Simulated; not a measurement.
# B2Co3Zr, r2SCAN: a self-consistent calculation at fixed positions

Program: an electronic-structure code (development build), plane waves with its own PAW datasets. The cell is a known structure type with other elements put in, at an estimated volume. It was generated, and needn't be a real material.

## Input

Lengths are in Å, energies in eV and positions fractional. Keys for the starting density, mixing and convergence are left out.

```yaml
crystal:
  lattice:
    - [2.357926, 4.084045, 0.0]
    - [-2.357926, 4.084045, 0.0]
    - [0.0, 0.0, 2.958125]
  atoms:
    - { symbol: B, position: [0.3333, 0.3334, 0.0] }
    - { symbol: B, position: [0.6666, 0.6667, 0.0] }
    - { symbol: Co, position: [0.5, 0.5, 0.5] }
    - { symbol: Co, position: [0.5, 0.0, 0.5] }
    - { symbol: Co, position: [0.0, 0.5, 0.5] }
    - { symbol: Zr, position: [0.0, 0.0, 0.0] }
kpoints:
  mp_grid: { grid: [5, 5, 6], shift: [0.0, 0.0, 0.0] }
magnetization:
  spin_polarized: false
scf:
  occupations: { method: methfessel_paxton, width: 0.0343 }
  lower_state_search: "off"
hamiltonian:
  pseudopotentials: { kind: paw }
  xc: r2scan
basis:
  ecutwfc: 500
```

## Result

- Free energy: -19905.4439 eV per cell, -3317.5740 eV per atom (its zero depends on the PAW datasets)
- Energy extrapolated to zero smearing: -19905.4436 eV per cell
- Valence electrons: 69
- k-points at the start of the run: 36
- Spin: not polarised

Electrons near each atom are the smooth valence density's integral over a sphere (radii in Å: B 1.15, Co 1.39, Zr 1.40). The spheres may overlap, only waves up to 11 Å⁻¹ are summed, and the values aren't ionic charges.

| Atom | Electrons |
|---|---|
| B 1 | 3.35 |
| B 2 | 3.35 |
| Co 3 | 17.90 |
| Co 4 | 17.90 |
| Co 5 | 17.90 |
| Zr 6 | 10.23 |

Long-wave Fourier components of the smooth valence density, as its integral over the cell times exp(-iG·r), in electrons:

| h k l | d, Å | Re | Im |
|---|---|---|---|
| 0 1 0 | 4.084 | -8.39 | 0.00 |
| 1 0 0 | 4.084 | -8.39 | 0.00 |
| 1 1 0 | 4.084 | -8.39 | 0.00 |
| 0 0 1 | 2.958 | -29.2 | 0.00 |
| 0 1 1 | 2.396 | 14.4 | 0.00 |
| 0 1 -1 | 2.396 | 14.4 | 0.00 |
| 1 0 1 | 2.396 | 14.4 | 0.00 |
| 1 0 -1 | 2.396 | 14.4 | 0.00 |
| 1 1 1 | 2.396 | 14.4 | 0.00 |
| 1 1 -1 | 2.396 | 14.4 | 0.00 |
| 1 -1 0 | 2.358 | -5.06 | 0.00 |
| 1 2 0 | 2.358 | -5.06 | 0.00 |
| 2 1 0 | 2.358 | -5.06 | 0.00 |
| 0 2 0 | 2.042 | 31.8 | 0.00 |

This state isn't known to be the ground state.
